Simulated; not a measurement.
# F4Na2Co2, r2SCAN +U: a self-consistent calculation at fixed positions

Program: an electronic-structure code (development build), plane waves with its own PAW datasets. The cell is a known structure type with other elements put in, at an estimated volume. It was generated, and needn't be a real material.

## Input

Lengths are in Å, energies in eV and positions fractional. Keys for the starting density, mixing and convergence are left out.

```yaml
crystal:
  lattice:
    - [1.58896061, 2.75216201, 0.0]
    - [-3.17792122, 3.669549, 5.9061629]
    - [1.58896061, 0.917387, 5.9061629]
  atoms:
    - { symbol: F, position: [0.104, 0.632, 0.16] }
    - { symbol: F, position: [0.604, 0.132, 0.66] }
    - { symbol: F, position: [0.396, 0.868, 0.34] }
    - { symbol: F, position: [0.896, 0.368, 0.84] }
    - { symbol: Na, position: [0.25, 0.25, 0.25] }
    - { symbol: Na, position: [0.75, 0.75, 0.75] }
    - { symbol: Co, position: [0.0, 0.0, 0.0] }
    - { symbol: Co, position: [0.5, 0.5, 0.5] }
kpoints:
  mp_grid: { grid: [6, 4, 4], shift: [0.0, 0.0, 0.5] }
magnetization:
  spin_polarized: true
scf:
  occupations: { method: fermi_dirac }
hamiltonian:
  pseudopotentials: { kind: paw }
  xc: r2scan
  hubbard:
    projectors: all-electron-ortho-atomic
    sites: [{ species: Co, l: d, u_eff: 2.4 }]
basis:
  ecutwfc: 500
```

## Result

- Free energy: -16481.4227 eV per cell, -2060.1778 eV per atom (its zero depends on the PAW datasets)
- Energy extrapolated to zero smearing: -16481.3850 eV per cell
- Valence electrons: 80
- k-points at the start of the run: 48
- Spin: collinear
- Total spin moment of the cell: about 4.3 μB

Electrons near each atom are the smooth valence density's integral over a sphere (radii in Å: F 0.96, Na 1.40, Co 1.39). The spheres may overlap, only waves up to 11 Å⁻¹ are summed, and the values aren't ionic charges. The spin moments are the program's own, from other spheres that don't overlap.

| Atom | Electrons | Spin moment, μB |
|---|---|---|
| F 1 | 6.72 | 0.03 |
| F 2 | 6.72 | 0.03 |
| F 3 | 6.72 | 0.03 |
| F 4 | 6.72 | 0.03 |
| Na 5 | 8.19 | 0.01 |
| Na 6 | 8.19 | 0.01 |
| Co 7 | 16.25 | 1.96 |
| Co 8 | 16.25 | 1.96 |

Long-wave Fourier components of the smooth valence density, as its integral over the cell times exp(-iG·r), in electrons:

| h k l | d, Å | Re | Im |
|---|---|---|---|
| 0 1 1 | 5.906 | 22.0 | 0.00 |
| 0 2 2 | 2.953 | 19.2 | 0.00 |
| 1 1 0 | 2.720 | 9.48 | 0.00 |
| 1 0 1 | 2.720 | 9.47 | 0.00 |
| 0 2 0 | 2.720 | 9.48 | 0.00 |
| 1 2 1 | 2.628 | 16.2 | 0.00 |
| 1 -1 0 | 2.628 | 16.2 | 0.00 |
| 0 1 -1 | 2.628 | 16.2 | 0.00 |
| 1 0 -1 | 2.338 | 51.3 | 0.00 |
| 1 1 2 | 2.338 | 51.3 | 0.00 |
| 0 3 1 | 2.338 | 51.3 | 0.00 |
| 1 3 2 | 2.174 | 2.28 | 0.00 |
| 1 -2 -1 | 2.174 | 2.29 | 0.00 |
| 0 0 2 | 2.174 | 2.28 | 0.00 |

This state isn't known to be the ground state.
